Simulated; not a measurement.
# HgAs2O6, a composed functional: a self-consistent calculation at fixed positions

Program: an electronic-structure code (development build), plane waves with its own PAW datasets. The cell is a slab in vacuum. It was generated, and needn't be a real material.

## Input

Lengths are in Å, energies in eV and positions fractional. Keys for the starting density, mixing and convergence are left out.

```yaml
crystal:
  lattice:
    - [5.019672, 0.0, 0.0]
    - [-0.00428, 4.888041, 0.0]
    - [0.0, 0.0, 19.82439085]
  atoms:
    - { symbol: Hg, position: [0.001721, 0.569176, 0.56835956] }
    - { symbol: As, position: [0.499601, 0.571659, 0.42876475] }
    - { symbol: As, position: [0.48355, 0.079133, 0.50368279] }
    - { symbol: O, position: [0.730748, 0.881744, 0.43639818] }
    - { symbol: O, position: [0.668194, 0.957744, 0.56819382] }
    - { symbol: O, position: [0.740895, 0.428482, 0.48457958] }
    - { symbol: O, position: [0.306177, 0.203596, 0.57123525] }
    - { symbol: O, position: [0.341802, 0.757051, 0.49344074] }
    - { symbol: O, position: [0.298172, 0.257271, 0.43316666] }
kpoints:
  mp_grid: { grid: [4, 4, 1], shift: [0.5, 0.5, 0.0] }
magnetization:
  spin_polarized: false
scf:
  occupations: { method: fermi_dirac }
  lower_state_search: "off"
hamiltonian:
  pseudopotentials: { kind: paw }
  xc: { exchange: rpbe, correlation: none }
efield:
  axis: 3
  dipole_correction: true
basis:
  ecutwfc: 420
```

## Result

- Free energy: -26689.0108 eV per cell, -2965.4456 eV per atom (its zero depends on the PAW datasets)
- Energy extrapolated to zero smearing: -26688.9457 eV per cell
- Valence electrons: 86
- k-points at the start of the run: 8
- Spin: not polarised

Electrons near each atom are the smooth valence density's integral over a sphere (radii in Å: Hg 1.40, As 1.40, O 0.95). The spheres may overlap, only waves up to 11 Å⁻¹ are summed, and the values aren't ionic charges.

| Atom | Electrons |
|---|---|
| Hg 1 | 18.29 |
| As 2 | 15.37 |
| As 3 | 16.30 |
| O 4 | 5.54 |
| O 5 | 5.63 |
| O 6 | 5.70 |
| O 7 | 5.63 |
| O 8 | 5.90 |
| O 9 | 5.66 |

Long-wave Fourier components of the smooth valence density, as its integral over the cell times exp(-iG·r), in electrons:

| h k l | d, Å | Re | Im |
|---|---|---|---|
| 0 0 1 | 19.824 | -79.7 | 1.64 |
| 0 0 2 | 9.912 | 62.5 | -2.75 |
| 0 0 3 | 6.608 | -39.0 | 2.96 |
| 1 0 0 | 5.020 | -18.3 | -0.70 |
| 0 0 4 | 4.956 | 14.7 | -2.20 |
| 0 1 0 | 4.888 | -8.99 | 3.80 |
| 1 0 1 | 4.866 | 18.5 | 11.4 |
| 1 0 -1 | 4.866 | 17.1 | -10.2 |
| 0 1 1 | 4.746 | 7.90 | -2.48 |
| 0 1 -1 | 4.746 | 6.97 | -3.94 |
| 1 0 2 | 4.478 | -17.7 | -19.4 |
| 1 0 -2 | 4.478 | -15.2 | 18.7 |
| 0 1 2 | 4.384 | -4.03 | 0.27 |
| 0 1 -2 | 4.384 | -2.39 | 2.97 |

This state isn't known to be the ground state.
